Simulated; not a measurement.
# S2, r2SCAN: a self-consistent calculation at fixed positions

Program: an electronic-structure code (development build), plane waves with its own PAW datasets. The system is an isolated atom, molecule or cluster in a periodic box.

## Input

Lengths are in Å, energies in eV and positions fractional. Keys for the starting density, mixing and convergence are left out.

```yaml
crystal:
  lattice:
    - [11.912911, 0.0, 0.0]
    - [0.0, 11.442261, 0.0]
    - [0.0, 0.0, 12.278082]
  atoms:
    - { symbol: S, position: [0.010747, 0.94598, 0.82662] }
    - { symbol: S, position: [0.952283, 0.995193, 0.051564] }
kpoints:
  mp_grid: { grid: [1, 1, 1], shift: [0.0, 0.0, 0.0] }
magnetization:
  spin_polarized: false
scf:
  occupations: { method: fermi_dirac }
  lower_state_search: "off"
hamiltonian:
  pseudopotentials: { kind: paw }
  xc: r2scan
basis:
  ecutwfc: 500
```

## Result

- Free energy: -1805.8323 eV per cell, -902.9161 eV per atom (its zero depends on the PAW datasets)
- Energy extrapolated to zero smearing: -1805.6917 eV per cell
- Valence electrons: 12
- k-points at the start of the run: 1
- Spin: not polarised

Electrons near each atom are the smooth valence density's integral over a sphere (radii in Å: S 1.32). The spheres may overlap, only waves up to 11 Å⁻¹ are summed, and the values aren't ionic charges.

| Atom | Electrons |
|---|---|
| S 1 | 4.68 |
| S 2 | 4.68 |

Long-wave Fourier components of the smooth valence density, as its integral over the cell times exp(-iG·r), in electrons:

| h k l | d, Å | Re | Im |
|---|---|---|---|
| 0 0 1 | 12.278 | 8.09 | 3.25 |
| 1 0 0 | 11.913 | 11.0 | 1.29 |
| 0 1 0 | 11.442 | 10.9 | 2.04 |
| 1 0 1 | 8.550 | 8.17 | 4.45 |
| 1 0 -1 | 8.550 | 6.60 | -1.80 |
| 0 1 1 | 8.371 | 5.94 | 3.78 |
| 0 1 -1 | 8.371 | 8.92 | -1.79 |
| 1 1 0 | 8.252 | 10.1 | 3.14 |
| 1 -1 0 | 8.252 | 9.99 | -0.69 |
| 1 1 1 | 6.849 | 6.10 | 4.97 |
| 1 1 -1 | 6.849 | 7.48 | -0.61 |
| 1 -1 1 | 6.849 | 8.90 | 2.89 |
| 1 -1 -1 | 6.849 | 4.65 | -2.25 |
| 0 0 2 | 6.139 | 1.20 | 1.15 |

This state isn't known to be the ground state.
